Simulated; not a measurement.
# KVF6Cs2, PBE +U: a self-consistent calculation at fixed positions

Program: an electronic-structure code (development build), plane waves with its own PAW datasets. The cell is a known structure type with other elements put in, then strained and with its atoms displaced. It was generated, and needn't be a real material.

## Input

Lengths are in Å, energies in eV and positions fractional. Keys for the starting density, mixing and convergence are left out.

```yaml
crystal:
  lattice:
    - [-0.022883, 4.591345, 4.514363]
    - [4.596706, 0.017372, 4.474107]
    - [4.624971, 4.579355, -0.010893]
  atoms:
    - { symbol: K, position: [0.488116, 0.479927, 0.525961] }
    - { symbol: V, position: [0.985116, 0.013178, 0.993363] }
    - { symbol: F, position: [0.790226, 0.217826, 0.207509] }
    - { symbol: F, position: [0.231739, 0.791467, 0.196647] }
    - { symbol: F, position: [0.22249, 0.790735, 0.790034] }
    - { symbol: F, position: [0.788931, 0.212871, 0.78168] }
    - { symbol: F, position: [0.217051, 0.202626, 0.787872] }
    - { symbol: F, position: [0.782563, 0.791478, 0.215943] }
    - { symbol: Cs, position: [0.240148, 0.268134, 0.265614] }
    - { symbol: Cs, position: [0.762921, 0.749039, 0.7508] }
kpoints:
  mp_grid: { grid: [4, 4, 4], shift: [0.5, 0.5, 0.5] }
magnetization:
  spin_polarized: true
scf:
  occupations: { method: gaussian, width: 0.1142 }
hamiltonian:
  pseudopotentials: { kind: paw }
  xc: pbe
  hubbard:
    projectors: all-electron-ortho-atomic
    sites: [{ species: V, l: d, u_eff: 6.7 }]
    double_counting: amf
basis:
  ecutwfc: 420
```

## Result

- Free energy: -20657.3754 eV per cell, -2065.7375 eV per atom (its zero depends on the PAW datasets)
- Energy extrapolated to zero smearing: -20657.3754 eV per cell
- Valence electrons: 82
- k-points at the start of the run: 32
- Spin: collinear
- Total spin moment of the cell: about 0.0 μB

Electrons near each atom are the smooth valence density's integral over a sphere (radii in Å: K 1.40, V 1.40, F 0.96, Cs 1.40). The spheres may overlap, only waves up to 11 Å⁻¹ are summed, and the values aren't ionic charges. The spin moments are the program's own, from other spheres that don't overlap.

| Atom | Electrons | Spin moment, μB |
|---|---|---|
| K 1 | 7.87 | 0.00 |
| V 2 | 13.00 | 0.00 |
| F 3 | 6.72 | -0.01 |
| F 4 | 6.70 | 0.01 |
| F 5 | 6.72 | -0.01 |
| F 6 | 6.75 | 0.01 |
| F 7 | 6.74 | 0.00 |
| F 8 | 6.73 | 0.00 |
| Cs 9 | 6.69 | 0.00 |
| Cs 10 | 6.69 | 0.00 |

Eigenvalues of the Hubbard occupation matrices (spin up; spin down):

- V 2 3d: 0.08 0.10 0.19 0.21 1.00; 0.08 0.10 0.19 0.21 1.00

Long-wave Fourier components of the smooth valence density, as its integral over the cell times exp(-iG·r), in electrons:

| h k l | d, Å | Re | Im |
|---|---|---|---|
| 1 0 0 | 5.301 | 12.3 | 0.13 |
| 0 0 1 | 5.282 | 12.9 | 1.81 |
| 1 1 1 | 5.265 | 13.6 | -0.01 |
| 0 1 0 | 5.238 | 12.7 | -1.72 |
| 0 1 1 | 4.622 | 20.5 | 1.48 |
| 1 0 1 | 4.577 | 20.1 | 0.84 |
| 1 1 0 | 4.499 | 20.3 | 0.01 |
| 1 1 2 | 3.254 | 12.1 | -1.16 |
| 1 -1 0 | 3.250 | 11.4 | 2.01 |
| 1 0 -1 | 3.242 | 11.4 | 0.83 |
| 2 1 1 | 3.219 | 11.2 | 0.57 |
| 1 2 1 | 3.206 | 12.1 | -0.19 |
| 0 1 -1 | 3.198 | 11.8 | 0.57 |
| 1 -1 -1 | 2.787 | -1.43 | 0.37 |

This state isn't known to be the ground state.
